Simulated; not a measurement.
# Ce2In2Pt4N2, a composed functional: a self-consistent calculation at fixed positions

Program: an electronic-structure code (development build), plane waves with its own PAW datasets. The cell is a known structure type with other elements put in, at an estimated volume. It was generated, and needn't be a real material.

## Input

Lengths are in Å, energies in eV and positions fractional. Keys for the starting density, mixing and convergence are left out.

```yaml
crystal:
  lattice:
    - [3.85101933, 0.0, 0.0]
    - [0.0, 3.85684111, 0.0]
    - [0.0, 0.0, 12.27846164]
  atoms:
    - { symbol: Ce, position: [0.25, 0.25, 0.09877] }
    - { symbol: Ce, position: [0.75, 0.75, 0.90123] }
    - { symbol: In, position: [0.25, 0.25, 0.60793] }
    - { symbol: In, position: [0.75, 0.75, 0.39207] }
    - { symbol: Pt, position: [0.25, 0.25, 0.4081] }
    - { symbol: Pt, position: [0.75, 0.75, 0.5919] }
    - { symbol: Pt, position: [0.25, 0.25, 0.7956] }
    - { symbol: Pt, position: [0.75, 0.75, 0.2044] }
    - { symbol: "N", position: [0.75, 0.25, 0.0] }
    - { symbol: "N", position: [0.25, 0.75, 0.0] }
kpoints:
  mp_grid: { grid: [5, 5, 2], shift: [0.0, 0.5, 0.5] }
magnetization:
  spin_polarized: false
scf:
  occupations: { method: fermi_dirac }
  lower_state_search: "off"
hamiltonian:
  pseudopotentials: { kind: paw }
  xc:
    exchange: { pbe: { weight: 1.0, kappa: 0.517, mu: 0.1602 } }
    correlation: lyp
basis:
  ecutwfc: 420
```

## Result

- Free energy: -74471.4527 eV per cell, -7447.1453 eV per atom (its zero depends on the PAW datasets)
- Energy extrapolated to zero smearing: -74471.3968 eV per cell
- Valence electrons: 132
- k-points at the start of the run: 9
- Spin: not polarised

Electrons near each atom are the smooth valence density's integral over a sphere (radii in Å: Ce 1.40, In 1.40, Pt 1.40, N 1.02). The spheres may overlap, only waves up to 11 Å⁻¹ are summed, and the values aren't ionic charges.

| Atom | Electrons |
|---|---|
| Ce 1 | 9.64 |
| Ce 2 | 9.64 |
| In 3 | 11.99 |
| In 4 | 11.99 |
| Pt 5 | 17.05 |
| Pt 6 | 17.05 |
| Pt 7 | 17.11 |
| Pt 8 | 17.11 |
| N 9 | 4.90 |
| N 10 | 4.90 |

Long-wave Fourier components of the smooth valence density, as its integral over the cell times exp(-iG·r), in electrons:

| h k l | d, Å | Re | Im |
|---|---|---|---|
| 0 0 1 | 12.278 | -10.7 | 0.00 |
| 0 0 2 | 6.139 | 6.22 | 0.00 |
| 0 0 3 | 4.093 | -3.44 | 0.00 |
| 0 1 1 | 3.680 | 14.6 | 0.00 |
| 0 1 -1 | 3.680 | -14.6 | 0.00 |
| 1 0 1 | 3.675 | 14.6 | 0.00 |
| 1 0 -1 | 3.675 | -14.6 | 0.00 |
| 0 1 2 | 3.266 | 8.36 | 0.00 |
| 0 1 -2 | 3.266 | -8.36 | 0.00 |
| 1 0 2 | 3.262 | 8.36 | 0.00 |
| 1 0 -2 | 3.262 | -8.36 | 0.00 |
| 0 0 4 | 3.070 | -19.9 | 0.00 |
| 0 1 3 | 2.807 | -28.8 | 0.00 |
| 0 1 -3 | 2.807 | 28.8 | 0.00 |

This state isn't known to be the ground state.
